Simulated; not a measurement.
# Hg4S2O8, PBE: a self-consistent calculation at fixed positions

Program: an electronic-structure code (development build), plane waves with its own PAW datasets. The cell is strained, with displaced atoms. It was generated, and needn't be a real material.

## Input

Lengths are in Å, energies in eV and positions fractional. Keys for the starting density, mixing and convergence are left out.

```yaml
crystal:
  lattice:
    - [6.251134, -0.003795, 0.126118]
    - [-0.002677, 4.492673, 0.007973]
    - [-0.078362, 0.015191, 8.177217]
  atoms:
    - { symbol: Hg, position: [0.17124, 0.06776, 0.955304] }
    - { symbol: Hg, position: [0.83143, 0.990857, 0.500861] }
    - { symbol: Hg, position: [0.778984, 0.984902, 0.037802] }
    - { symbol: Hg, position: [0.183326, 0.911659, 0.494076] }
    - { symbol: S, position: [0.51293, 0.567509, 0.25607] }
    - { symbol: S, position: [0.511163, 0.433911, 0.763094] }
    - { symbol: O, position: [0.694429, 0.356809, 0.257781] }
    - { symbol: O, position: [0.296065, 0.376376, 0.227338] }
    - { symbol: O, position: [0.32718, 0.57742, 0.752407] }
    - { symbol: O, position: [0.697502, 0.600551, 0.772857] }
    - { symbol: O, position: [0.500796, 0.73758, 0.088779] }
    - { symbol: O, position: [0.502401, 0.756421, 0.382061] }
    - { symbol: O, position: [0.506037, 0.234049, 0.894174] }
    - { symbol: O, position: [0.471747, 0.234719, 0.601676] }
kpoints:
  mp_grid: { grid: [3, 4, 3], shift: [0.5, 0.0, 0.0] }
magnetization:
  spin_polarized: false
scf:
  occupations: { method: fermi_dirac }
  lower_state_search: "off"
hamiltonian:
  pseudopotentials: { kind: paw }
  xc: pbe
basis:
  ecutwfc: 420
```

## Result

- Free energy: -61585.2402 eV per cell, -4398.9457 eV per atom (its zero depends on the PAW datasets)
- Energy extrapolated to zero smearing: -61585.2402 eV per cell
- Valence electrons: 140
- k-points at the start of the run: 19
- Spin: not polarised

Electrons near each atom are the smooth valence density's integral over a sphere (radii in Å: Hg 1.40, S 1.32, O 0.95). The spheres may overlap, only waves up to 11 Å⁻¹ are summed, and the values aren't ionic charges.

| Atom | Electrons |
|---|---|
| Hg 1 | 18.49 |
| Hg 2 | 18.71 |
| Hg 3 | 18.61 |
| Hg 4 | 18.72 |
| S 5 | 9.96 |
| S 6 | 11.46 |
| O 7 | 5.90 |
| O 8 | 5.71 |
| O 9 | 6.19 |
| O 10 | 6.05 |
| O 11 | 5.84 |
| O 12 | 6.15 |
| O 13 | 6.10 |
| O 14 | 5.75 |

Long-wave Fourier components of the smooth valence density, as the integral over the cell of the density times exp(-iG·r), in electrons:

| h k l | d, Å | Re | Im |
|---|---|---|---|
| 0 0 1 | 8.177 | 1.10 | 0.24 |
| 1 0 0 | 6.252 | -12.2 | 1.27 |
| 1 0 1 | 4.992 | 1.85 | 3.40 |
| 1 0 -1 | 4.941 | -12.8 | 2.76 |
| 0 1 0 | 4.493 | 37.4 | 1.89 |
| 0 0 2 | 4.088 | 35.1 | 4.11 |
| 0 1 1 | 3.944 | 2.53 | -13.8 |
| 0 1 -1 | 3.931 | -5.88 | -11.3 |
| 1 -1 0 | 3.651 | 32.7 | 2.80 |
| 1 1 0 | 3.646 | 29.4 | 5.28 |
| 1 0 2 | 3.438 | 37.3 | 1.79 |
| 1 0 -2 | 3.405 | 17.8 | -0.64 |
| 1 1 1 | 3.342 | -16.7 | -5.68 |
| 1 -1 1 | 3.337 | 23.8 | 11.6 |

This state isn't known to be the ground state.
